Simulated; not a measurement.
# ScPb3, r2SCAN: a self-consistent calculation at fixed positions

Program: an electronic-structure code (development build), plane waves with its own PAW datasets. The cell is a known structure type with other elements put in, then strained and with its atoms displaced. It was generated, and needn't be a real material.

## Input

Lengths are in Å, energies in eV and positions fractional. Keys for the starting density, mixing and convergence are left out.

```yaml
crystal:
  lattice:
    - [4.875366, 0.013479, -0.006329]
    - [0.013479, 4.832386, -0.002816]
    - [-0.006329, -0.002816, 4.80663]
  atoms:
    - { symbol: Sc, position: [0.972356, 0.017203, 0.008151] }
    - { symbol: Pb, position: [0.986586, 0.521285, 0.491801] }
    - { symbol: Pb, position: [0.483401, 0.986393, 0.475362] }
    - { symbol: Pb, position: [0.487024, 0.53064, 0.01141] }
kpoints:
  mp_grid: { grid: [4, 4, 4], shift: [0.0, 0.0, 0.5] }
magnetization:
  spin_polarized: false
scf:
  occupations: { method: fermi_dirac }
  lower_state_search: "off"
hamiltonian:
  pseudopotentials: { kind: paw }
  xc: r2scan
basis:
  ecutwfc: 500
```

## Result

- Free energy: -37903.7529 eV per cell, -9475.9382 eV per atom (its zero depends on the PAW datasets)
- Energy extrapolated to zero smearing: -37903.7104 eV per cell
- Valence electrons: 53
- k-points at the start of the run: 32
- Spin: not polarised

Electrons near each atom are the smooth valence density's integral over a sphere (radii in Å: Sc 1.40, Pb 1.40). The spheres may overlap, only waves up to 11 Å⁻¹ are summed, and the values aren't ionic charges.

| Atom | Electrons |
|---|---|
| Sc 1 | 9.26 |
| Pb 2 | 12.05 |
| Pb 3 | 12.06 |
| Pb 4 | 12.06 |

Long-wave Fourier components of the smooth valence density, as its integral over the cell times exp(-iG·r), in electrons:

| h k l | d, Å | Re | Im |
|---|---|---|---|
| 1 0 0 | 4.875 | -2.32 | 0.39 |
| 0 1 0 | 4.832 | -2.04 | 3.47 |
| 0 0 1 | 4.807 | -2.14 | -3.40 |
| 1 1 0 | 3.442 | -1.59 | -1.65 |
| 1 0 -1 | 3.427 | -1.77 | -0.43 |
| 1 -1 0 | 3.423 | -2.06 | 2.20 |
| 1 0 1 | 3.418 | -1.93 | 1.76 |
| 0 1 -1 | 3.410 | -1.75 | -0.29 |
| 0 1 1 | 3.406 | -1.27 | -1.59 |
| 1 1 -1 | 2.802 | 26.6 | -0.01 |
| 1 1 1 | 2.795 | 26.1 | 1.18 |
| 1 -1 -1 | 2.789 | 25.7 | 4.47 |
| 1 -1 1 | 2.787 | 25.9 | 5.73 |
| 2 0 0 | 2.438 | 21.9 | 4.87 |

This state isn't known to be the ground state.
